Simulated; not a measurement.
# Ba2N, revPBE: a self-consistent calculation at fixed positions

Program: an electronic-structure code (development build), plane waves with its own PAW datasets. The cell is strained, with displaced atoms. It was generated, and needn't be a real material.

## Input

Lengths are in Å, energies in eV and positions fractional. Keys for the starting density, mixing and convergence are left out.

```yaml
crystal:
  lattice:
    - [1.983819, 3.452412, 0.010659]
    - [-1.981909, 3.45131, -0.004393]
    - [-1.954787, 1.156737, 7.339101]
  atoms:
    - { symbol: Ba, position: [0.244471, 0.47304, 0.821699] }
    - { symbol: Ba, position: [0.695787, 0.46471, 0.208492] }
    - { symbol: "N", position: [0.992032, 0.109434, 0.978833] }
kpoints:
  mp_grid: { grid: [5, 6, 3], shift: [0.0, 0.0, 0.5] }
magnetization:
  spin_polarized: false
scf:
  occupations: { method: cold, width: 0.0414 }
  lower_state_search: "off"
hamiltonian:
  pseudopotentials: { kind: paw }
  xc: revpbe
basis:
  ecutwfc: 420
```

## Result

- Free energy: -12298.6113 eV per cell, -4099.5371 eV per atom (its zero depends on the PAW datasets)
- Energy extrapolated to zero smearing: -12298.6112 eV per cell
- Valence electrons: 25
- k-points at the start of the run: 46
- Spin: not polarised

Electrons near each atom are the smooth valence density's integral over a sphere (radii in Å: Ba 1.40, N 1.02). The spheres may overlap, only waves up to 11 Å⁻¹ are summed, and the values aren't ionic charges.

| Atom | Electrons |
|---|---|
| Ba 1 | 7.58 |
| Ba 2 | 7.47 |
| N 3 | 4.78 |

Long-wave Fourier components of the smooth valence density, as its integral over the cell times exp(-iG·r), in electrons:

| h k l | d, Å | Re | Im |
|---|---|---|---|
| 0 0 1 | 7.345 | 10.5 | 0.15 |
| 0 0 2 | 3.673 | -2.93 | 2.45 |
| 1 1 0 | 3.409 | 4.65 | -1.79 |
| 1 0 0 | 3.402 | 2.69 | -0.13 |
| 0 1 1 | 3.394 | 0.23 | -2.47 |
| 1 1 1 | 3.296 | -3.29 | -3.80 |
| 0 1 0 | 3.287 | -4.99 | -3.97 |
| 1 0 -1 | 3.276 | -3.74 | -2.50 |
| 1 0 1 | 2.927 | 9.25 | 1.19 |
| 1 1 -1 | 2.923 | 8.30 | 0.47 |
| 0 1 2 | 2.909 | 8.09 | -1.46 |
| 1 1 2 | 2.720 | -1.36 | -2.00 |
| 0 1 -1 | 2.718 | 0.48 | -2.85 |
| 1 0 -2 | 2.702 | 0.39 | -1.70 |

This state isn't known to be the ground state.
